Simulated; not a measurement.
# Nb2Nd4, r2SCAN: a self-consistent calculation at fixed positions

Program: an electronic-structure code (development build), plane waves with its own PAW datasets. The cell is a known structure type with other elements put in, at an estimated volume. It was generated, and needn't be a real material.

## Input

Lengths are in Å, energies in eV and positions fractional. Keys for the starting density, mixing and convergence are left out.

```yaml
crystal:
  lattice:
    - [0.0, 4.348158, 4.348158]
    - [4.348158, 0.0, 4.348158]
    - [4.348158, 4.348158, 0.0]
  atoms:
    - { symbol: Nb, position: [0.0, 0.0, 0.0] }
    - { symbol: Nb, position: [0.25, 0.25, 0.25] }
    - { symbol: Nd, position: [0.625, 0.625, 0.625] }
    - { symbol: Nd, position: [0.125, 0.625, 0.625] }
    - { symbol: Nd, position: [0.625, 0.625, 0.125] }
    - { symbol: Nd, position: [0.625, 0.125, 0.625] }
kpoints:
  mp_grid: { grid: [4, 4, 4], shift: [0.0, 0.0, 0.0] }
magnetization:
  spin_polarized: false
scf:
  occupations: { method: gaussian, width: 0.1716 }
  lower_state_search: standard
hamiltonian:
  pseudopotentials: { kind: paw }
  xc: r2scan
basis:
  ecutwfc: 500
```

## Result

- Free energy: -38493.0477 eV per cell, -6415.5079 eV per atom (its zero depends on the PAW datasets)
- Energy extrapolated to zero smearing: -38492.8027 eV per cell
- Valence electrons: 82
- k-points at the start of the run: 8
- Spin: not polarised

Electrons near each atom are the smooth valence density's integral over a sphere (radii in Å: Nb 1.40, Nd 1.40). The spheres may overlap, only waves up to 11 Å⁻¹ are summed, and the values aren't ionic charges.

| Atom | Electrons |
|---|---|
| Nb 1 | 10.88 |
| Nb 2 | 10.88 |
| Nd 3 | 11.79 |
| Nd 4 | 11.79 |
| Nd 5 | 11.79 |
| Nd 6 | 11.79 |

Long-wave Fourier components of the smooth valence density, as its integral over the cell times exp(-iG·r), in electrons:

| h k l | d, Å | Re | Im |
|---|---|---|---|
| 0 0 1 | 5.021 | -4.57 | 4.57 |
| 0 1 0 | 5.021 | -4.57 | 4.57 |
| 1 0 0 | 5.021 | -4.57 | 4.57 |
| 1 1 1 | 5.021 | -4.57 | -4.57 |
| 0 1 -1 | 3.075 | 13.8 | 0.00 |
| 1 0 -1 | 3.075 | 13.8 | 0.00 |
| 1 1 2 | 3.075 | 13.8 | 0.00 |
| 1 2 1 | 3.075 | 13.8 | 0.00 |
| 1 -1 0 | 3.075 | 13.8 | 0.00 |
| 2 1 1 | 3.075 | 13.8 | 0.00 |
| 0 1 2 | 2.622 | 13.1 | 13.1 |
| 0 2 1 | 2.622 | 13.1 | 13.1 |
| 1 0 2 | 2.622 | 13.1 | 13.1 |
| 1 1 -1 | 2.622 | 13.1 | -13.1 |

This state isn't known to be the ground state.
